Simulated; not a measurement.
# Ba4S12, r2SCAN: a self-consistent calculation at fixed positions

Program: an electronic-structure code (development build), plane waves with its own PAW datasets. The cell is strained, with displaced atoms. It was generated, and needn't be a real material.

## Input

Lengths are in Å, energies in eV and positions fractional. Keys for the starting density, mixing and convergence are left out.

```yaml
crystal:
  lattice:
    - [8.636987, 0.028739, -0.163424]
    - [0.033299, 10.050002, -0.339223]
    - [-0.094676, -0.169612, 4.842517]
  atoms:
    - { symbol: Ba, position: [0.002366, 0.014411, 0.985623] }
    - { symbol: Ba, position: [0.495177, 0.506043, 0.997717] }
    - { symbol: Ba, position: [0.00747, 0.494745, 0.000108] }
    - { symbol: Ba, position: [0.501108, 0.003215, 0.011289] }
    - { symbol: S, position: [0.240101, 0.249093, 0.015072] }
    - { symbol: S, position: [0.74956, 0.752754, 0.001255] }
    - { symbol: S, position: [0.74051, 0.247922, 0.999133] }
    - { symbol: S, position: [0.251793, 0.749348, 0.97097] }
    - { symbol: S, position: [0.25028, 0.504296, 0.507525] }
    - { symbol: S, position: [0.751533, 0.507608, 0.502164] }
    - { symbol: S, position: [0.762208, 0.00296, 0.506577] }
    - { symbol: S, position: [0.24126, 0.0029, 0.512231] }
    - { symbol: S, position: [0.125048, 0.314805, 0.377776] }
    - { symbol: S, position: [0.876807, 0.685239, 0.37361] }
    - { symbol: S, position: [0.624972, 0.190257, 0.609574] }
    - { symbol: S, position: [0.374871, 0.815468, 0.631309] }
kpoints:
  mp_grid: { grid: [2, 2, 4], shift: [0.5, 0.0, 0.5] }
magnetization:
  spin_polarized: false
scf:
  occupations: { method: fermi_dirac }
  lower_state_search: "off"
hamiltonian:
  pseudopotentials: { kind: paw }
  xc: r2scan
basis:
  ecutwfc: 500
```

## Result

- Free energy: -34744.3275 eV per cell, -2171.5205 eV per atom (its zero depends on the PAW datasets)
- Energy extrapolated to zero smearing: -34744.3238 eV per cell
- Valence electrons: 112
- k-points at the start of the run: 8
- Spin: not polarised

Electrons near each atom are the smooth valence density's integral over a sphere (radii in Å: Ba 1.40, S 1.32). The spheres may overlap, only waves up to 11 Å⁻¹ are summed, and the values aren't ionic charges.

| Atom | Electrons |
|---|---|
| Ba 1 | 7.35 |
| Ba 2 | 7.33 |
| Ba 3 | 7.44 |
| Ba 4 | 7.42 |
| S 5 | 5.38 |
| S 6 | 5.26 |
| S 7 | 5.34 |
| S 8 | 5.33 |
| S 9 | 5.29 |
| S 10 | 5.27 |
| S 11 | 5.27 |
| S 12 | 5.24 |
| S 13 | 5.41 |
| S 14 | 5.31 |
| S 15 | 5.33 |
| S 16 | 5.35 |

Long-wave Fourier components of the smooth valence density, as its integral over the cell times exp(-iG·r), in electrons:

| h k l | d, Å | Re | Im |
|---|---|---|---|
| 0 1 0 | 10.032 | 0.04 | -0.79 |
| 1 0 0 | 8.632 | 0.77 | -0.73 |
| 1 1 0 | 6.558 | -5.17 | -0.51 |
| 1 -1 0 | 6.528 | -5.05 | 1.62 |
| 0 2 0 | 5.016 | 13.4 | -2.31 |
| 0 0 1 | 4.831 | 12.6 | 1.19 |
| 0 1 -1 | 4.474 | 1.46 | -5.11 |
| 1 2 0 | 4.346 | 8.66 | -0.77 |
| 1 -2 0 | 4.328 | -7.31 | -0.46 |
| 2 0 0 | 4.316 | -10.1 | -1.09 |
| 1 0 -1 | 4.286 | -1.53 | 6.24 |
| 0 1 1 | 4.241 | -1.16 | 4.19 |
| 1 0 1 | 4.149 | 0.42 | -7.15 |
| 1 1 -1 | 4.035 | 1.78 | -9.35 |

This state isn't known to be the ground state.
